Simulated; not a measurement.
# Y3F9Br, r2SCAN: a self-consistent calculation at fixed positions

Program: an electronic-structure code (development build), plane waves with its own PAW datasets. The cell is a crystal's, with a point defect. It was generated, and needn't be a real material.

## Input

Lengths are in Å, energies in eV and positions fractional. Keys for the starting density, mixing and convergence are left out.

```yaml
crystal:
  lattice:
    - [5.960447, -0.164381, -0.057594]
    - [-0.164381, 6.079457, -0.023792]
    - [-0.057594, -0.023792, 6.143347]
  atoms:
    - { symbol: "Y", position: [0.494478, 0.504246, 0.003386] }
    - { symbol: "Y", position: [0.003048, 0.495141, 0.497639] }
    - { symbol: "Y", position: [0.496778, 0.993646, 0.498677] }
    - { symbol: F, position: [0.497093, 0.498666, 0.501238] }
    - { symbol: F, position: [0.250643, 0.252314, 0.249149] }
    - { symbol: F, position: [0.747837, 0.255274, 0.244744] }
    - { symbol: F, position: [0.743395, 0.751708, 0.246186] }
    - { symbol: F, position: [0.250409, 0.743852, 0.250037] }
    - { symbol: F, position: [0.242665, 0.753373, 0.755236] }
    - { symbol: F, position: [0.745975, 0.746488, 0.748332] }
    - { symbol: F, position: [0.745575, 0.250492, 0.743227] }
    - { symbol: F, position: [0.249887, 0.257134, 0.752404] }
    - { symbol: Br, position: [0.964207, 0.966475, 0.900067] }
kpoints:
  mp_grid: { grid: [3, 3, 3], shift: [0.0, 0.0, 0.0] }
magnetization:
  spin_polarized: false
scf:
  occupations: { method: gaussian, width: 0.0834 }
  lower_state_search: "off"
hamiltonian:
  pseudopotentials: { kind: paw }
  xc: r2scan
basis:
  ecutwfc: 500
```

## Result

- Free energy: -21674.3501 eV per cell, -1667.2577 eV per atom (its zero depends on the PAW datasets)
- Energy extrapolated to zero smearing: -21674.3305 eV per cell
- Valence electrons: 103
- k-points at the start of the run: 14
- Spin: not polarised

Electrons near each atom are the smooth valence density's integral over a sphere (radii in Å: Y 1.40, F 0.96, Br 1.40). The spheres may overlap, only waves up to 11 Å⁻¹ are summed, and the values aren't ionic charges.

| Atom | Electrons |
|---|---|
| Y 1 | 8.34 |
| Y 2 | 8.33 |
| Y 3 | 8.32 |
| F 4 | 6.69 |
| F 5 | 6.68 |
| F 6 | 6.68 |
| F 7 | 6.68 |
| F 8 | 6.69 |
| F 9 | 6.70 |
| F 10 | 6.71 |
| F 11 | 6.70 |
| F 12 | 6.69 |
| Br 13 | 6.13 |

Long-wave Fourier components of the smooth valence density, as its integral over the cell times exp(-iG·r), in electrons:

| h k l | d, Å | Re | Im |
|---|---|---|---|
| 0 0 1 | 6.142 | -10.2 | 2.89 |
| 0 1 0 | 6.072 | -10.4 | 1.33 |
| 1 0 0 | 5.953 | -10.0 | 0.46 |
| 1 -1 0 | 4.372 | 4.18 | 1.14 |
| 0 1 -1 | 4.337 | 3.76 | -1.74 |
| 1 0 -1 | 4.317 | 3.78 | -2.31 |
| 0 1 1 | 4.300 | 2.87 | 4.07 |
| 1 0 1 | 4.234 | 2.76 | 3.60 |
| 1 1 0 | 4.139 | 4.00 | 1.94 |
| 1 -1 -1 | 3.576 | 14.5 | -2.23 |
| 1 -1 1 | 3.549 | 15.6 | 2.06 |
| 1 1 -1 | 3.464 | 15.4 | -0.49 |
| 1 1 1 | 3.402 | 12.9 | 3.61 |
| 0 0 2 | 3.071 | -22.5 | 1.84 |

This state isn't known to be the ground state.
